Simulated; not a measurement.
# S8Lu4Au2P2, r2SCAN: a self-consistent calculation at fixed positions

Program: an electronic-structure code (development build), plane waves with its own PAW datasets. The cell is a slab in vacuum. It was generated, and needn't be a real material.

## Input

Lengths are in Å, energies in eV and positions fractional. Keys for the starting density, mixing and convergence are left out.

```yaml
crystal:
  lattice:
    - [11.093038, 0.0, 0.0]
    - [0.01627, 6.342552, 0.0]
    - [0.0, 0.0, 16.243636]
  atoms:
    - { symbol: S, position: [0.791843, 0.471235, 0.017544] }
    - { symbol: S, position: [0.529497, 0.024482, 0.264809] }
    - { symbol: S, position: [0.50171, 0.524801, 0.250032] }
    - { symbol: S, position: [0.79573, 0.011603, 0.008619] }
    - { symbol: Lu, position: [0.037718, 0.255004, 0.178805] }
    - { symbol: Lu, position: [0.272526, 0.74815, 0.10179] }
    - { symbol: S, position: [0.732208, 0.247092, 0.226144] }
    - { symbol: S, position: [0.553181, 0.744138, 0.041739] }
    - { symbol: Au, position: [0.332465, 0.504851, 0.272712] }
    - { symbol: Au, position: [0.320011, 0.992188, 0.28736] }
    - { symbol: P, position: [0.597708, 0.2554, 0.263993] }
    - { symbol: P, position: [0.046858, 0.742206, 0.275213] }
    - { symbol: Lu, position: [0.551966, 0.282005, 0.082451] }
    - { symbol: Lu, position: [0.742898, 0.746421, 0.174264] }
    - { symbol: S, position: [0.27926, 0.242005, 0.09108] }
    - { symbol: S, position: [0.021636, 0.736366, 0.168365] }
kpoints:
  mp_grid: { grid: [2, 3, 1], shift: [0.5, 0.0, 0.0] }
magnetization:
  spin_polarized: false
scf:
  occupations: { method: fermi_dirac, width: 0.1447 }
  lower_state_search: "off"
hamiltonian:
  pseudopotentials: { kind: paw }
  xc: r2scan
basis:
  ecutwfc: 500
```

## Result

- Free energy: -94058.2878 eV per cell, -5878.6430 eV per atom (its zero depends on the PAW datasets)
- Energy extrapolated to zero smearing: -94057.9602 eV per cell
- Valence electrons: 196
- k-points at the start of the run: 3
- Spin: not polarised

Electrons near each atom are the smooth valence density's integral over a sphere (radii in Å: S 1.32, Lu 1.40, Au 1.40, P 1.39). The spheres may overlap, only waves up to 11 Å⁻¹ are summed, and the values aren't ionic charges.

| Atom | Electrons |
|---|---|
| S 1 | 4.97 |
| S 2 | 6.11 |
| S 3 | 6.35 |
| S 4 | 4.92 |
| Lu 5 | 22.48 |
| Lu 6 | 22.48 |
| S 7 | 6.08 |
| S 8 | 5.10 |
| Au 9 | 18.20 |
| Au 10 | 17.74 |
| P 11 | 7.17 |
| P 12 | 4.97 |
| Lu 13 | 22.49 |
| Lu 14 | 22.51 |
| S 15 | 5.16 |
| S 16 | 5.85 |

Long-wave Fourier components of the smooth valence density, as its integral over the cell times exp(-iG·r), in electrons:

| h k l | d, Å | Re | Im |
|---|---|---|---|
| 0 0 1 | 16.244 | 80.0 | -145 |
| 1 0 0 | 11.093 | -29.4 | -15.6 |
| 1 0 1 | 9.161 | -30.1 | 28.0 |
| 1 0 -1 | 9.161 | 10.5 | -6.64 |
| 0 0 2 | 8.122 | -51.4 | -78.6 |
| 1 0 2 | 6.553 | 4.17 | 16.6 |
| 1 0 -2 | 6.553 | -13.4 | 20.2 |
| 0 1 0 | 6.343 | -6.41 | 0.71 |
| 0 1 1 | 5.908 | -5.01 | 4.53 |
| 0 1 -1 | 5.908 | -8.02 | -4.37 |
| 2 0 0 | 5.546 | -20.2 | 1.87 |
| 1 1 0 | 5.512 | 10.4 | 0.55 |
| 1 -1 0 | 5.500 | -1.44 | -3.48 |
| 0 0 3 | 5.415 | -23.1 | 2.95 |

This state isn't known to be the ground state.
